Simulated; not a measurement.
# Tl4Zr2S6, PBE: a self-consistent calculation at fixed positions

Program: an electronic-structure code (development build), plane waves with its own PAW datasets. The cell is disordered. It was generated, and needn't be a real material.

## Input

Lengths are in Å, energies in eV and positions fractional. Keys for the starting density, mixing and convergence are left out.

```yaml
crystal:
  lattice:
    - [7.828261, 0.474599, -0.543271]
    - [0.510199, 6.801764, 0.750031]
    - [0.05283, -0.145572, 6.270089]
  atoms:
    - { symbol: Tl, position: [0.020992, 0.064633, 0.808713] }
    - { symbol: Tl, position: [0.315472, 0.335478, 0.700452] }
    - { symbol: Tl, position: [0.706614, 0.389516, 0.615666] }
    - { symbol: Tl, position: [0.42213, 0.037858, 0.12802] }
    - { symbol: Zr, position: [0.030405, 0.269001, 0.286858] }
    - { symbol: Zr, position: [0.524744, 0.53719, 0.107013] }
    - { symbol: S, position: [0.006329, 0.627068, 0.574897] }
    - { symbol: S, position: [0.769323, 0.850942, 0.300768] }
    - { symbol: S, position: [0.129276, 0.695711, 0.152457] }
    - { symbol: S, position: [0.790821, 0.761204, 0.859928] }
    - { symbol: S, position: [0.296286, 0.765262, 0.706762] }
    - { symbol: S, position: [0.546714, 0.970511, 0.58557] }
kpoints:
  mp_grid: { grid: [3, 3, 3], shift: [0.0, 0.0, 0.0] }
magnetization:
  spin_polarized: false
scf:
  occupations: { method: fermi_dirac }
  lower_state_search: "off"
hamiltonian:
  pseudopotentials: { kind: paw }
  xc: pbe
basis:
  ecutwfc: 420
```

## Result

- Free energy: -59550.8252 eV per cell, -4962.5688 eV per atom (its zero depends on the PAW datasets)
- Energy extrapolated to zero smearing: -59550.6292 eV per cell
- Valence electrons: 112
- k-points at the start of the run: 14
- Spin: not polarised

Electrons near each atom are the smooth valence density's integral over a sphere (radii in Å: Tl 1.40, Zr 1.40, S 1.32). The spheres may overlap, only waves up to 11 Å⁻¹ are summed, and the values aren't ionic charges.

| Atom | Electrons |
|---|---|
| Tl 1 | 11.21 |
| Tl 2 | 11.24 |
| Tl 3 | 11.20 |
| Tl 4 | 11.20 |
| Zr 5 | 9.63 |
| Zr 6 | 9.60 |
| S 7 | 5.01 |
| S 8 | 4.96 |
| S 9 | 4.98 |
| S 10 | 4.98 |
| S 11 | 5.02 |
| S 12 | 5.00 |

Long-wave Fourier components of the smooth valence density, as the integral over the cell of the density times exp(-iG·r), in electrons:

| h k l | d, Å | Re | Im |
|---|---|---|---|
| 1 0 0 | 7.777 | -2.25 | -4.06 |
| 0 1 0 | 6.776 | -0.50 | -7.83 |
| 0 0 1 | 6.231 | -0.11 | 9.12 |
| 1 1 0 | 5.481 | -2.08 | -6.54 |
| 1 0 -1 | 5.048 | -6.92 | -10.5 |
| 0 1 1 | 4.822 | 12.9 | 5.39 |
| 1 -1 0 | 4.803 | 9.68 | -2.94 |
| 1 0 1 | 4.696 | -4.43 | -3.42 |
| 0 1 -1 | 4.382 | 3.48 | 8.77 |
| 1 1 1 | 4.168 | -2.37 | 7.36 |
| 1 1 -1 | 4.065 | 8.64 | -12.7 |
| 1 -1 -1 | 4.032 | 3.82 | -9.71 |
| 2 0 0 | 3.889 | 10.4 | 0.44 |
| 1 -1 1 | 3.611 | 14.7 | 9.05 |

This state isn't known to be the ground state.
